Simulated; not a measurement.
# Li3H4Rh, PBE: a self-consistent calculation at fixed positions

Program: an electronic-structure code (development build), plane waves with its own PAW datasets. The cell is a crystal's, with a point defect. It was generated, and needn't be a real material.

## Input

Lengths are in Å, energies in eV and positions fractional. Keys for the starting density, mixing and convergence are left out.

```yaml
crystal:
  lattice:
    - [-0.00392, 0.001614, 4.163955]
    - [3.203629, -3.206136, 2.077714]
    - [3.205546, 3.204132, -2.083755]
  atoms:
    - { symbol: Li, position: [0.387961, 0.410584, 0.222397] }
    - { symbol: Li, position: [0.771214, 0.846382, 0.388928] }
    - { symbol: Li, position: [0.637763, 0.583686, 0.802151] }
    - { symbol: H, position: [0.361322, 0.730211, 0.390319] }
    - { symbol: H, position: [0.033787, 0.674552, 0.783257] }
    - { symbol: H, position: [0.702735, 0.219813, 0.637674] }
    - { symbol: H, position: [0.939193, 0.350054, 0.231137] }
    - { symbol: Rh, position: [0.980483, 0.002744, 0.987893] }
kpoints:
  mp_grid: { grid: [5, 4, 4], shift: [0.0, 0.5, 0.5] }
magnetization:
  spin_polarized: false
scf:
  occupations: { method: fermi_dirac }
  lower_state_search: "off"
hamiltonian:
  pseudopotentials: { kind: paw }
  xc: pbe
basis:
  ecutwfc: 420
```

## Result

- Free energy: -7081.9921 eV per cell, -885.2490 eV per atom (its zero depends on the PAW datasets)
- Energy extrapolated to zero smearing: -7081.9857 eV per cell
- Valence electrons: 30
- k-points at the start of the run: 40
- Spin: not polarised

Electrons near each atom are the smooth valence density's integral over a sphere (radii in Å: Li 1.40, H 0.66, Rh 1.40). The spheres may overlap, only waves up to 11 Å⁻¹ are summed, and the values aren't ionic charges.

| Atom | Electrons |
|---|---|
| Li 1 | 2.85 |
| Li 2 | 2.72 |
| Li 3 | 2.80 |
| H 4 | 0.63 |
| H 5 | 0.67 |
| H 6 | 0.64 |
| H 7 | 0.62 |
| Rh 8 | 16.11 |

Long-wave Fourier components of the smooth valence density, as its integral over the cell times exp(-iG·r), in electrons:

| h k l | d, Å | Re | Im |
|---|---|---|---|
| 0 1 0 | 4.534 | 10.4 | 1.63 |
| 0 0 1 | 4.532 | 12.2 | -0.37 |
| 1 0 -1 | 3.495 | 13.8 | -0.97 |
| 1 0 0 | 3.493 | 10.1 | 3.92 |
| 1 1 -1 | 3.491 | 9.72 | -1.57 |
| 1 1 0 | 3.489 | 12.3 | 2.44 |
| 0 1 -1 | 3.206 | 10.5 | -1.81 |
| 0 1 1 | 3.205 | 8.34 | -0.78 |
| 1 -1 -1 | 2.364 | 6.13 | 0.55 |
| 1 -1 0 | 2.364 | 11.1 | 1.83 |
| 1 0 -2 | 2.362 | 11.0 | -0.11 |
| 1 1 -2 | 2.361 | 7.05 | 0.67 |
| 1 0 1 | 2.361 | 6.46 | 0.94 |
| 1 2 -1 | 2.360 | 11.0 | -0.75 |

This state isn't known to be the ground state.
